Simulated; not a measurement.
# N4Ce2Sr2, a composed functional: a self-consistent calculation at fixed positions

Program: an electronic-structure code (development build), plane waves with its own PAW datasets. The cell is strained, with displaced atoms. It was generated, and needn't be a real material.

## Input

Lengths are in Å, energies in eV and positions fractional. Keys for the starting density, mixing and convergence are left out.

```yaml
crystal:
  lattice:
    - [5.553582, 3.272406, 0.085946]
    - [-1.839555, 3.252246, 0.007464]
    - [1.91605, 1.142489, 5.848321]
  atoms:
    - { symbol: "N", position: [0.248155, 0.46191, 0.716491] }
    - { symbol: "N", position: [0.782094, 0.011473, 0.691565] }
    - { symbol: "N", position: [0.230299, 0.015843, 0.28438] }
    - { symbol: "N", position: [0.7448, 0.49708, 0.279215] }
    - { symbol: Ce, position: [0.01729, 0.520354, 0.516419] }
    - { symbol: Ce, position: [0.510681, 0.967724, 0.501742] }
    - { symbol: Sr, position: [0.030331, 0.959517, 0.979075] }
    - { symbol: Sr, position: [0.527777, 0.510907, 0.00884] }
kpoints:
  mp_grid: { grid: [3, 5, 3], shift: [0.5, 0.5, 0.5] }
magnetization:
  spin_polarized: false
scf:
  occupations: { method: fermi_dirac }
  lower_state_search: "off"
hamiltonian:
  pseudopotentials: { kind: paw }
  xc: { exchange: rpbe, correlation: lyp }
basis:
  ecutwfc: 420
```

## Result

- Free energy: -21812.0493 eV per cell, -2726.5062 eV per atom (its zero depends on the PAW datasets)
- Energy extrapolated to zero smearing: -21812.0450 eV per cell
- Valence electrons: 64
- k-points at the start of the run: 23
- Spin: not polarised

Electrons near each atom are the smooth valence density's integral over a sphere (radii in Å: N 1.02, Ce 1.40, Sr 1.40). The spheres may overlap, only waves up to 11 Å⁻¹ are summed, and the values aren't ionic charges.

| Atom | Electrons |
|---|---|
| N 1 | 4.84 |
| N 2 | 4.80 |
| N 3 | 4.75 |
| N 4 | 4.74 |
| Ce 5 | 9.51 |
| Ce 6 | 9.39 |
| Sr 7 | 8.18 |
| Sr 8 | 8.14 |

Long-wave Fourier components of the smooth valence density, as its integral over the cell times exp(-iG·r), in electrons:

| h k l | d, Å | Re | Im |
|---|---|---|---|
| 1 0 0 | 5.991 | 1.43 | -0.57 |
| 0 0 1 | 5.818 | -7.07 | 1.33 |
| 1 0 1 | 5.253 | 0.26 | 2.36 |
| 0 1 0 | 3.736 | -0.18 | 2.14 |
| 1 0 -1 | 3.568 | -0.93 | -2.33 |
| 1 1 0 | 3.192 | 0.34 | -0.60 |
| 2 0 1 | 3.184 | 0.81 | -0.82 |
| 0 1 1 | 3.149 | -0.33 | 0.69 |
| 1 -1 0 | 3.149 | 1.93 | -1.44 |
| 0 1 -1 | 3.138 | -1.30 | -0.09 |
| 1 0 2 | 3.105 | 0.22 | 0.81 |
| 1 1 1 | 3.069 | 4.47 | -2.28 |
| 1 -1 1 | 3.021 | 4.06 | -4.12 |
| 2 0 0 | 2.996 | 3.92 | -4.77 |

This state isn't known to be the ground state.
